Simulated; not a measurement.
# Ge6TiRb2K, a composed functional: a self-consistent calculation at fixed positions

Program: an electronic-structure code (development build), plane waves with its own PAW datasets. The cell is a known structure type with other elements put in, at an estimated volume. It was generated, and needn't be a real material.

## Input

Lengths are in Å, energies in eV and positions fractional. Keys for the starting density, mixing and convergence are left out.

```yaml
crystal:
  lattice:
    - [0.0, 4.797606, 4.797606]
    - [4.797606, 0.0, 4.797606]
    - [4.797606, 4.797606, 0.0]
  atoms:
    - { symbol: Ge, position: [0.7807, 0.2193, 0.2193] }
    - { symbol: Ge, position: [0.2193, 0.7807, 0.2193] }
    - { symbol: Ge, position: [0.2193, 0.7807, 0.7807] }
    - { symbol: Ge, position: [0.7807, 0.2193, 0.7807] }
    - { symbol: Ge, position: [0.2193, 0.2193, 0.7807] }
    - { symbol: Ge, position: [0.7807, 0.7807, 0.2193] }
    - { symbol: Ti, position: [0.0, 0.0, 0.0] }
    - { symbol: Rb, position: [0.25, 0.25, 0.25] }
    - { symbol: Rb, position: [0.75, 0.75, 0.75] }
    - { symbol: K, position: [0.5, 0.5, 0.5] }
kpoints:
  mp_grid: { grid: [3, 3, 3], shift: [0.0, 0.0, 0.0] }
magnetization:
  spin_polarized: false
scf:
  occupations: { method: fermi_dirac }
  lower_state_search: "off"
hamiltonian:
  pseudopotentials: { kind: paw }
  xc: { exchange: { rpw86: 0.32, b88: 0.68 }, correlation: lyp }
basis:
  ecutwfc: 420
```

## Result

- Free energy: -36492.9263 eV per cell, -3649.2926 eV per atom (its zero depends on the PAW datasets)
- Energy extrapolated to zero smearing: -36492.8257 eV per cell
- Valence electrons: 123
- k-points at the start of the run: 4
- Spin: not polarised

Electrons near each atom are the smooth valence density's integral over a sphere (radii in Å: Ge 1.40, Ti 1.40, Rb 1.40, K 1.40). The spheres may overlap, only waves up to 11 Å⁻¹ are summed, and the values aren't ionic charges.

| Atom | Electrons |
|---|---|
| Ge 1 | 13.18 |
| Ge 2 | 13.18 |
| Ge 3 | 13.18 |
| Ge 4 | 13.18 |
| Ge 5 | 13.18 |
| Ge 6 | 13.18 |
| Ti 7 | 13.34 |
| Rb 8 | 7.48 |
| Rb 9 | 7.48 |
| K 10 | 8.28 |

Long-wave Fourier components of the smooth valence density, as its integral over the cell times exp(-iG·r), in electrons:

| h k l | d, Å | Re | Im |
|---|---|---|---|
| 0 0 1 | 5.540 | 17.1 | 0.00 |
| 0 1 0 | 5.540 | 17.1 | 0.00 |
| 1 0 0 | 5.540 | 17.1 | 0.00 |
| 1 1 1 | 5.540 | 17.1 | 0.00 |
| 0 1 1 | 4.798 | 29.7 | 0.00 |
| 1 0 1 | 4.798 | 29.7 | 0.00 |
| 1 1 0 | 4.798 | 29.7 | 0.00 |
| 0 1 -1 | 3.392 | 5.91 | 0.00 |
| 1 0 -1 | 3.392 | 5.91 | 0.00 |
| 1 1 2 | 3.392 | 5.91 | 0.00 |
| 1 2 1 | 3.392 | 5.91 | 0.00 |
| 1 -1 0 | 3.392 | 5.91 | 0.00 |
| 2 1 1 | 3.392 | 5.91 | 0.00 |
| 0 1 2 | 2.893 | -0.68 | 0.00 |

This state isn't known to be the ground state.
